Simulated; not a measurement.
# PbMg2, r2SCAN: a self-consistent calculation at fixed positions

Program: an electronic-structure code (development build), plane waves with its own PAW datasets. The cell matches entry 8101623 of the Crystallography Open Database, at 1.039 times its volume per atom.

## Input

Lengths are in Å, energies in eV and positions fractional. Keys for the starting density, mixing and convergence are left out.

```yaml
crystal:
  lattice:
    - [0.0, 3.451216, 3.451216]
    - [3.451216, 0.0, 3.451216]
    - [3.451216, 3.451216, 0.0]
  atoms:
    - { symbol: Pb, position: [0.0, 0.0, 0.0] }
    - { symbol: Mg, position: [0.25, 0.25, 0.25] }
    - { symbol: Mg, position: [0.75, 0.75, 0.75] }
kpoints:
  mp_grid: { grid: [5, 5, 5], shift: [0.0, 0.0, 0.0] }
magnetization:
  spin_polarized: false
scf:
  occupations: { method: fermi_dirac, width: 0.08 }
  lower_state_search: "off"
hamiltonian:
  pseudopotentials: { kind: paw }
  xc: r2scan
basis:
  ecutwfc: 500
```

## Result

- Free energy: -15774.1089 eV per cell, -5258.0363 eV per atom (its zero depends on the PAW datasets)
- Energy extrapolated to zero smearing: -15774.1059 eV per cell
- Valence electrons: 34
- k-points at the start of the run: 10
- Spin: not polarised

Electrons near each atom are the smooth valence density's integral over a sphere (radii in Å: Pb 1.40, Mg 1.40). The spheres may overlap, only waves up to 11 Å⁻¹ are summed, and the values aren't ionic charges.

| Atom | Electrons |
|---|---|
| Pb 1 | 12.27 |
| Mg 2 | 8.78 |
| Mg 3 | 8.78 |

Long-wave Fourier components of the smooth valence density, as its integral over the cell times exp(-iG·r), in electrons:

| h k l | d, Å | Re | Im |
|---|---|---|---|
| 0 1 0 | 3.985 | 9.70 | 0.00 |
| 1 0 0 | 3.985 | 9.70 | 0.00 |
| 0 0 1 | 3.985 | 9.70 | 0.00 |
| 1 1 1 | 3.985 | 9.70 | 0.00 |
| 1 1 0 | 3.451 | -6.27 | 0.00 |
| 0 1 1 | 3.451 | -6.27 | 0.00 |
| 1 0 1 | 3.451 | -6.27 | 0.00 |
| 0 1 -1 | 2.440 | 18.5 | 0.00 |
| 1 0 -1 | 2.440 | 18.5 | 0.00 |
| 1 2 1 | 2.440 | 18.5 | 0.00 |
| 1 -1 0 | 2.440 | 18.5 | 0.00 |
| 2 1 1 | 2.440 | 18.5 | 0.00 |
| 1 1 2 | 2.440 | 18.5 | 0.00 |
| 1 2 0 | 2.081 | 4.41 | 0.00 |

This state isn't known to be the ground state.
